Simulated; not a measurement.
# PdCl4K2, a composed functional: a self-consistent calculation at fixed positions

Program: an electronic-structure code (development build), plane waves with its own PAW datasets. The cell is a slab in vacuum. It was generated, and needn't be a real material.

## Input

Lengths are in Å, energies in eV and positions fractional. Keys for the starting density, mixing and convergence are left out.

```yaml
crystal:
  lattice:
    - [8.075319, 0.0, 0.0]
    - [-1.866438, 8.409318, 0.0]
    - [0.0, 0.0, 14.963052]
  atoms:
    - { symbol: Pd, position: [0.956216, 0.052664, 0.048231] }
    - { symbol: Cl, position: [0.182364, 0.272312, 0.045217] }
    - { symbol: Cl, position: [0.619871, 0.387579, 0.154584] }
    - { symbol: Cl, position: [0.725563, 0.823554, 0.040149] }
    - { symbol: Cl, position: [0.083389, 0.906742, 0.144846] }
    - { symbol: K, position: [0.47188, 0.051143, 0.045996] }
    - { symbol: K, position: [0.944259, 0.543627, 0.049612] }
kpoints:
  mp_grid: { grid: [3, 2, 1], shift: [0.5, 0.0, 0.0] }
magnetization:
  spin_polarized: false
scf:
  occupations: { method: fermi_dirac }
  lower_state_search: "off"
hamiltonian:
  pseudopotentials: { kind: paw }
  xc: { exchange: r2scan, correlation: pbesol }
basis:
  ecutwfc: 500
```

## Result

- Free energy: -14439.6021 eV per cell, -2062.8003 eV per atom (its zero depends on the PAW datasets)
- Energy extrapolated to zero smearing: -14439.5627 eV per cell
- Valence electrons: 64
- k-points at the start of the run: 4
- Spin: not polarised

Electrons near each atom are the smooth valence density's integral over a sphere (radii in Å: Pd 1.40, Cl 1.28, K 1.40). The spheres may overlap, only waves up to 11 Å⁻¹ are summed, and the values aren't ionic charges.

| Atom | Electrons |
|---|---|
| Pd 1 | 17.14 |
| Cl 2 | 6.23 |
| Cl 3 | 6.17 |
| Cl 4 | 6.22 |
| Cl 5 | 6.21 |
| K 6 | 7.79 |
| K 7 | 7.79 |

Long-wave Fourier components of the smooth valence density, as its integral over the cell times exp(-iG·r), in electrons:

| h k l | d, Å | Re | Im |
|---|---|---|---|
| 0 0 1 | 14.963 | 54.5 | -25.4 |
| 0 1 0 | 8.409 | 18.0 | -7.22 |
| 1 0 0 | 7.883 | 18.0 | 7.71 |
| 0 0 2 | 7.481 | 33.4 | -37.2 |
| 0 1 1 | 7.331 | 14.3 | -11.2 |
| 0 1 -1 | 7.331 | 20.0 | -1.26 |
| 1 0 1 | 6.975 | 19.8 | 0.94 |
| 1 0 -1 | 6.975 | 13.9 | 12.1 |
| 1 -1 0 | 6.497 | 14.6 | -3.75 |
| 1 -1 1 | 5.959 | 5.26 | -4.67 |
| 1 -1 -1 | 5.959 | 19.7 | 6.39 |
| 0 1 2 | 5.590 | 10.1 | -13.4 |
| 0 1 -2 | 5.590 | 18.4 | 5.26 |
| 1 0 2 | 5.427 | 17.5 | -6.06 |

This state isn't known to be the ground state.
